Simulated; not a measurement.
# Na2Os, a composed functional: a self-consistent calculation at fixed positions

Program: an electronic-structure code (development build), plane waves with its own PAW datasets. The cell is a known structure type with other elements put in, at an estimated volume. It was generated, and needn't be a real material.

## Input

Lengths are in Å, energies in eV and positions fractional. Keys for the starting density, mixing and convergence are left out.

```yaml
crystal:
  lattice:
    - [1.78643, 3.094187, 0.0]
    - [-1.78643, 3.094187, 0.0]
    - [-1.78643, 1.031392, 6.22943]
  atoms:
    - { symbol: Na, position: [0.26631, 0.46738, 0.79893] }
    - { symbol: Na, position: [0.73369, 0.53262, 0.20107] }
    - { symbol: Os, position: [0.0, 0.0, 0.9999] }
kpoints:
  mp_grid: { grid: [6, 6, 3], shift: [0.0, 0.0, 0.0] }
magnetization:
  spin_polarized: false
scf:
  occupations: { method: fermi_dirac }
  lower_state_search: "off"
hamiltonian:
  pseudopotentials: { kind: paw }
  xc: { exchange: b88, correlation: pbe }
basis:
  ecutwfc: 420
```

## Result

- Free energy: -14392.6010 eV per cell, -4797.5337 eV per atom (its zero depends on the PAW datasets)
- Energy extrapolated to zero smearing: -14392.5256 eV per cell
- Valence electrons: 34
- k-points at the start of the run: 34
- Spin: not polarised

Electrons near each atom are the smooth valence density's integral over a sphere (radii in Å: Na 1.40, Os 1.40). The spheres may overlap, only waves up to 11 Å⁻¹ are summed, and the values aren't ionic charges.

| Atom | Electrons |
|---|---|
| Na 1 | 8.95 |
| Na 2 | 8.95 |
| Os 3 | 14.79 |

Long-wave Fourier components of the smooth valence density, as its integral over the cell times exp(-iG·r), in electrons:

| h k l | d, Å | Re | Im |
|---|---|---|---|
| 0 0 1 | 6.229 | 19.1 | 0.01 |
| 0 0 2 | 3.115 | -1.70 | 0.01 |
| 1 0 0 | 3.053 | 7.96 | 0.00 |
| 1 1 0 | 3.053 | 7.96 | 0.00 |
| 0 1 1 | 3.053 | 7.96 | 0.01 |
| 0 1 0 | 2.937 | -3.88 | 0.00 |
| 1 1 1 | 2.937 | -3.88 | 0.01 |
| 1 0 -1 | 2.937 | -3.88 | -0.01 |
| 1 0 1 | 2.580 | 19.0 | 0.00 |
| 1 1 -1 | 2.580 | 19.0 | 0.00 |
| 0 1 2 | 2.580 | 19.0 | 0.01 |
| 0 1 -1 | 2.383 | 1.01 | 0.00 |
| 1 0 -2 | 2.383 | 1.01 | -0.01 |
| 1 1 2 | 2.383 | 1.01 | 0.01 |

This state isn't known to be the ground state.
